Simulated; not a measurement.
# TbO4BrBi2, PBE: a self-consistent calculation at fixed positions

Program: an electronic-structure code (development build), plane waves with its own PAW datasets. The cell is strained, with displaced atoms. It was generated, and needn't be a real material.

## Input

Lengths are in Å, energies in eV and positions fractional. Keys for the starting density, mixing and convergence are left out.

```yaml
crystal:
  lattice:
    - [3.855946, 0.04081, -0.017405]
    - [0.04081, 4.021068, -0.014952]
    - [-0.041077, -0.035287, 9.111539]
  atoms:
    - { symbol: Tb, position: [0.009551, 0.993748, 0.998255] }
    - { symbol: O, position: [0.486162, 0.00103, 0.844862] }
    - { symbol: O, position: [0.000122, 0.488912, 0.84809] }
    - { symbol: O, position: [0.512056, 0.009954, 0.160476] }
    - { symbol: O, position: [0.984158, 0.496665, 0.151649] }
    - { symbol: Br, position: [0.017552, 0.000757, 0.504549] }
    - { symbol: Bi, position: [0.497297, 0.505105, 0.723099] }
    - { symbol: Bi, position: [0.490736, 0.520941, 0.264907] }
kpoints:
  mp_grid: { grid: [5, 5, 2], shift: [0.0, 0.5, 0.0] }
magnetization:
  spin_polarized: false
scf:
  occupations: { method: fermi_dirac }
  lower_state_search: "off"
hamiltonian:
  pseudopotentials: { kind: paw }
  xc: pbe
basis:
  ecutwfc: 420
```

## Result

- Free energy: -39789.4204 eV per cell, -4973.6776 eV per atom (its zero depends on the PAW datasets)
- Energy extrapolated to zero smearing: -39789.0630 eV per cell
- Valence electrons: 80
- k-points at the start of the run: 26
- Spin: not polarised

Electrons near each atom are the smooth valence density's integral over a sphere (radii in Å: Tb 1.40, O 0.95, Br 1.40, Bi 1.40). The spheres may overlap, only waves up to 11 Å⁻¹ are summed, and the values aren't ionic charges.

| Atom | Electrons |
|---|---|
| Tb 1 | 16.83 |
| O 2 | 5.66 |
| O 3 | 5.67 |
| O 4 | 5.68 |
| O 5 | 5.69 |
| Br 6 | 6.07 |
| Bi 7 | 12.68 |
| Bi 8 | 12.78 |

Long-wave Fourier components of the smooth valence density, as its integral over the cell times exp(-iG·r), in electrons:

| h k l | d, Å | Re | Im |
|---|---|---|---|
| 0 0 1 | 9.111 | 20.9 | 0.14 |
| 0 0 2 | 4.556 | -9.12 | -1.36 |
| 0 1 0 | 4.020 | -1.54 | 1.32 |
| 1 0 0 | 3.855 | -1.59 | -1.56 |
| 0 1 -1 | 3.688 | 10.8 | -0.28 |
| 0 1 1 | 3.668 | 12.5 | 0.12 |
| 1 0 -1 | 3.562 | 11.4 | -0.49 |
| 1 0 1 | 3.539 | 12.8 | 0.42 |
| 0 0 3 | 3.037 | -2.81 | 1.78 |
| 0 1 -2 | 3.026 | 29.3 | -1.90 |
| 0 1 2 | 3.003 | 28.7 | 0.84 |
| 1 0 -2 | 2.956 | 28.6 | -1.67 |
| 1 0 2 | 2.930 | 30.6 | 0.51 |
| 1 1 0 | 2.812 | 10.8 | -1.74 |

This state isn't known to be the ground state.
